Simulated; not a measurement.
# Sn6Te8, a composed functional: a self-consistent calculation at fixed positions

Program: an electronic-structure code (development build), plane waves with its own PAW datasets. The cell is a known structure type with other elements put in, at an estimated volume. It was generated, and needn't be a real material.

## Input

Lengths are in Å, energies in eV and positions fractional. Keys for the starting density, mixing and convergence are left out.

```yaml
crystal:
  lattice:
    - [-4.582401, 4.582401, 4.582401]
    - [4.582401, -4.582401, 4.582401]
    - [4.582401, 4.582401, -4.582401]
  atoms:
    - { symbol: Sn, position: [0.25, 0.625, 0.375] }
    - { symbol: Sn, position: [0.375, 0.25, 0.625] }
    - { symbol: Sn, position: [0.75, 0.875, 0.125] }
    - { symbol: Sn, position: [0.125, 0.75, 0.875] }
    - { symbol: Sn, position: [0.625, 0.375, 0.25] }
    - { symbol: Sn, position: [0.875, 0.125, 0.75] }
    - { symbol: Te, position: [0.166, 0.166, 0.166] }
    - { symbol: Te, position: [0.834, 0.5, 0.0] }
    - { symbol: Te, position: [0.5, 0.0, 0.334] }
    - { symbol: Te, position: [0.0, 0.834, 0.5] }
    - { symbol: Te, position: [0.334, 0.5, 0.0] }
    - { symbol: Te, position: [0.666, 0.666, 0.666] }
    - { symbol: Te, position: [0.0, 0.334, 0.5] }
    - { symbol: Te, position: [0.5, 0.0, 0.834] }
kpoints:
  mp_grid: { grid: [3, 3, 3], shift: [0.0, 0.0, 0.0] }
magnetization:
  spin_polarized: false
scf:
  occupations: { method: gaussian, width: 0.0141 }
  lower_state_search: "off"
hamiltonian:
  pseudopotentials: { kind: paw }
  xc: { exchange: r2scan, correlation: pbe }
basis:
  ecutwfc: 500
```

## Result

- Free energy: -92184.6559 eV per cell, -6584.6183 eV per atom (its zero depends on the PAW datasets)
- Energy extrapolated to zero smearing: -92184.6559 eV per cell
- Valence electrons: 212
- k-points at the start of the run: 4
- Spin: not polarised

Electrons near each atom are the smooth valence density's integral over a sphere (radii in Å: Sn 1.40, Te 1.40). The spheres may overlap, only waves up to 11 Å⁻¹ are summed, and the values aren't ionic charges.

| Atom | Electrons |
|---|---|
| Sn 1 | 12.02 |
| Sn 2 | 12.02 |
| Sn 3 | 12.02 |
| Sn 4 | 12.02 |
| Sn 5 | 12.02 |
| Sn 6 | 12.02 |
| Te 7 | 14.11 |
| Te 8 | 14.11 |
| Te 9 | 14.11 |
| Te 10 | 14.11 |
| Te 11 | 14.11 |
| Te 12 | 14.11 |
| Te 13 | 14.11 |
| Te 14 | 14.11 |

Long-wave Fourier components of the smooth valence density, as its integral over the cell times exp(-iG·r), in electrons:

| h k l | d, Å | Re | Im |
|---|---|---|---|
| 0 1 1 | 3.741 | -14.1 | 7.60 |
| 0 1 -2 | 3.741 | -14.1 | 7.60 |
| 0 2 -1 | 3.741 | 14.1 | 7.60 |
| 1 0 1 | 3.741 | -14.1 | 7.60 |
| 1 0 -2 | 3.741 | 14.1 | -7.60 |
| 1 1 0 | 3.741 | -14.1 | 7.60 |
| 1 1 -2 | 3.741 | 14.1 | -7.60 |
| 1 -2 0 | 3.741 | -14.1 | 7.60 |
| 1 -2 1 | 3.741 | 14.1 | -7.60 |
| 2 0 -1 | 3.741 | -14.1 | -7.60 |
| 2 -1 0 | 3.741 | 14.1 | 7.60 |
| 2 -1 -1 | 3.741 | 14.1 | 7.60 |
| 0 0 2 | 3.240 | 3.15 | 0.00 |
| 0 2 0 | 3.240 | 3.15 | 0.00 |

This state isn't known to be the ground state.
